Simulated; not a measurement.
# Mn2F6, PBE with spin-orbit coupling: a self-consistent calculation at fixed positions

Program: an electronic-structure code (development build), plane waves with its own PAW datasets. The cell is a known structure type with other elements put in, at an estimated volume. It was generated, and needn't be a real material.

## Input

Lengths are in Å, energies in eV and positions fractional. Keys for the starting density, mixing and convergence are left out.

```yaml
crystal:
  lattice:
    - [2.264182, -1.604904, -4.075585]
    - [0.0, 2.775296, -4.075585]
    - [3.104791, 1.604904, 4.075585]
  atoms:
    - { symbol: Mn, position: [0.0, 0.0, 0.0], spin: 4.5, spin_axis: [1.0, 0.0, 0.0] }
    - { symbol: Mn, position: [0.5, 0.5, 0.5], spin: 4.5, spin_axis: [-0.5, 0.86602, 0.0] }
    - { symbol: F, position: [0.9, 0.6, 0.75] }
    - { symbol: F, position: [0.25, 0.9, 0.75] }
    - { symbol: F, position: [0.6, 0.25, 0.75] }
    - { symbol: F, position: [0.1, 0.4, 0.25] }
    - { symbol: F, position: [0.75, 0.1, 0.25] }
    - { symbol: F, position: [0.4, 0.75, 0.25] }
kpoints:
  mp_grid: { grid: [5, 5, 4], shift: [0.5, 0.5, 0.0] }
magnetization:
  noncollinear: true
  spin_orbit: true
scf:
  occupations: { method: gaussian, width: 0.0315 }
hamiltonian:
  pseudopotentials: { kind: paw_fr }
  xc: pbe
basis:
  ecutwfc: 420
```

## Result

- Free energy: -12650.7255 eV per cell, -1581.3407 eV per atom (its zero depends on the PAW datasets)
- Energy extrapolated to zero smearing: -12650.7250 eV per cell
- Valence electrons: 72
- k-points at the start of the run: 51
- Spin: spinor wavefunctions
- Total spin moment of the cell: about (-2.3, 6.7, -3.7) μB

Electrons near each atom are the smooth valence density's integral over a sphere (radii in Å: Mn 1.40, F 0.96). The spheres may overlap, only waves up to 11 Å⁻¹ are summed, and the values aren't ionic charges. The spin moments are the program's own, under a smooth weight round each atom that overlaps its neighbours', so an atom can show some of a neighbour's spin and they needn't add up to the total.

| Atom | Electrons | Spin moment (x, y, z), μB |
|---|---|---|
| Mn 1 | 14.75 | -0.95, 2.90, -1.77 |
| Mn 2 | 14.75 | -1.08, 3.00, -1.53 |
| F 3 | 6.70 | -0.11, 0.31, -0.17 |
| F 4 | 6.71 | -0.11, 0.31, -0.17 |
| F 5 | 6.71 | -0.11, 0.31, -0.17 |
| F 6 | 6.70 | -0.11, 0.31, -0.17 |
| F 7 | 6.71 | -0.11, 0.31, -0.17 |
| F 8 | 6.71 | -0.11, 0.31, -0.17 |

Long-wave Fourier components of the smooth valence density, as its integral over the cell times exp(-iG·r), in electrons:

| h k l | d, Å | Re | Im |
|---|---|---|---|
| 0 1 -1 | 3.620 | 24.3 | 0.00 |
| 1 1 0 | 3.620 | 24.3 | 0.00 |
| 1 0 -1 | 3.620 | 24.3 | 0.00 |
| 0 1 1 | 2.667 | 17.1 | 0.00 |
| 1 0 1 | 2.667 | 17.1 | 0.00 |
| 1 1 -2 | 2.667 | 17.1 | 0.00 |
| 1 -1 0 | 2.465 | 3.67 | 0.00 |
| 1 2 -1 | 2.465 | 3.68 | 0.00 |
| 2 1 -1 | 2.465 | 3.68 | 0.00 |
| 0 0 2 | 2.276 | -10.2 | 0.00 |
| 1 2 0 | 2.168 | 22.2 | 0.00 |
| 1 -1 1 | 2.168 | 22.2 | 0.00 |
| 1 -1 -1 | 2.168 | -22.2 | 0.00 |
| 2 1 0 | 2.168 | -22.2 | 0.00 |

This state isn't known to be the ground state.
